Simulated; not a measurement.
# S8In2K2Nd4, r2SCAN: a self-consistent calculation at fixed positions

Program: an electronic-structure code (development build), plane waves with its own PAW datasets. The cell is a known structure type with other elements put in, at an estimated volume. It was generated, and needn't be a real material.

## Input

Lengths are in Å, energies in eV and positions fractional. Keys for the starting density, mixing and convergence are left out.

```yaml
crystal:
  lattice:
    - [4.117702, 0.0, 0.0]
    - [2.058851, -6.97372, 0.0]
    - [0.0, 0.0, -14.132435]
  atoms:
    - { symbol: S, position: [0.43118, 0.13764, 0.75] }
    - { symbol: S, position: [0.56882, 0.86236, 0.25] }
    - { symbol: S, position: [0.0, 0.0, 0.0] }
    - { symbol: S, position: [0.0, 0.0, 0.5] }
    - { symbol: S, position: [0.26365, 0.4727, 0.38627] }
    - { symbol: S, position: [0.73635, 0.5273, 0.88627] }
    - { symbol: S, position: [0.73635, 0.5273, 0.61373] }
    - { symbol: S, position: [0.26365, 0.4727, 0.11373] }
    - { symbol: In, position: [0.83757, 0.32486, 0.75] }
    - { symbol: In, position: [0.16243, 0.67514, 0.25] }
    - { symbol: K, position: [0.10787, 0.78426, 0.75] }
    - { symbol: K, position: [0.89213, 0.21574, 0.25] }
    - { symbol: Nd, position: [0.36572, 0.26856, 0.93756] }
    - { symbol: Nd, position: [0.63428, 0.73144, 0.43756] }
    - { symbol: Nd, position: [0.63428, 0.73144, 0.06244] }
    - { symbol: Nd, position: [0.36572, 0.26856, 0.56244] }
kpoints:
  mp_grid: { grid: [5, 3, 2], shift: [0.0, 0.0, 0.0] }
magnetization:
  spin_polarized: false
scf:
  occupations: { method: gaussian, width: 0.2704 }
  lower_state_search: standard
hamiltonian:
  pseudopotentials: { kind: paw }
  xc: r2scan
basis:
  ecutwfc: 500
```

## Result

- Free energy: -50950.4654 eV per cell, -3184.4041 eV per atom (its zero depends on the PAW datasets)
- Energy extrapolated to zero smearing: -50949.7057 eV per cell
- Valence electrons: 148
- k-points at the start of the run: 16
- Spin: not polarised

Electrons near each atom are the smooth valence density's integral over a sphere (radii in Å: S 1.32, In 1.40, K 1.40, Nd 1.40). The spheres may overlap, only waves up to 11 Å⁻¹ are summed, and the values aren't ionic charges.

| Atom | Electrons |
|---|---|
| S 1 | 5.52 |
| S 2 | 5.52 |
| S 3 | 5.34 |
| S 4 | 5.34 |
| S 5 | 5.49 |
| S 6 | 5.49 |
| S 7 | 5.49 |
| S 8 | 5.49 |
| In 9 | 11.78 |
| In 10 | 11.78 |
| K 11 | 7.83 |
| K 12 | 7.83 |
| Nd 13 | 11.57 |
| Nd 14 | 11.57 |
| Nd 15 | 11.57 |
| Nd 16 | 11.57 |

Long-wave Fourier components of the smooth valence density, as its integral over the cell times exp(-iG·r), in electrons:

| h k l | d, Å | Re | Im |
|---|---|---|---|
| 0 0 2 | 7.066 | -1.83 | 0.00 |
| 0 1 0 | 6.974 | -15.8 | 0.00 |
| 0 1 1 | 6.254 | 27.7 | 0.00 |
| 0 1 -1 | 6.254 | -27.7 | 0.00 |
| 0 1 2 | 4.963 | 3.80 | 0.00 |
| 0 1 -2 | 4.963 | 3.80 | 0.00 |
| 1 0 0 | 3.949 | -4.17 | 0.00 |
| 1 1 0 | 3.949 | -4.17 | 0.00 |
| 0 1 3 | 3.904 | 19.5 | 0.00 |
| 0 1 -3 | 3.904 | -19.5 | 0.00 |
| 1 0 1 | 3.804 | -4.70 | 0.00 |
| 1 0 -1 | 3.804 | 4.70 | 0.00 |
| 1 1 1 | 3.804 | 4.70 | 0.00 |
| 1 1 -1 | 3.804 | -4.70 | 0.00 |

This state isn't known to be the ground state.
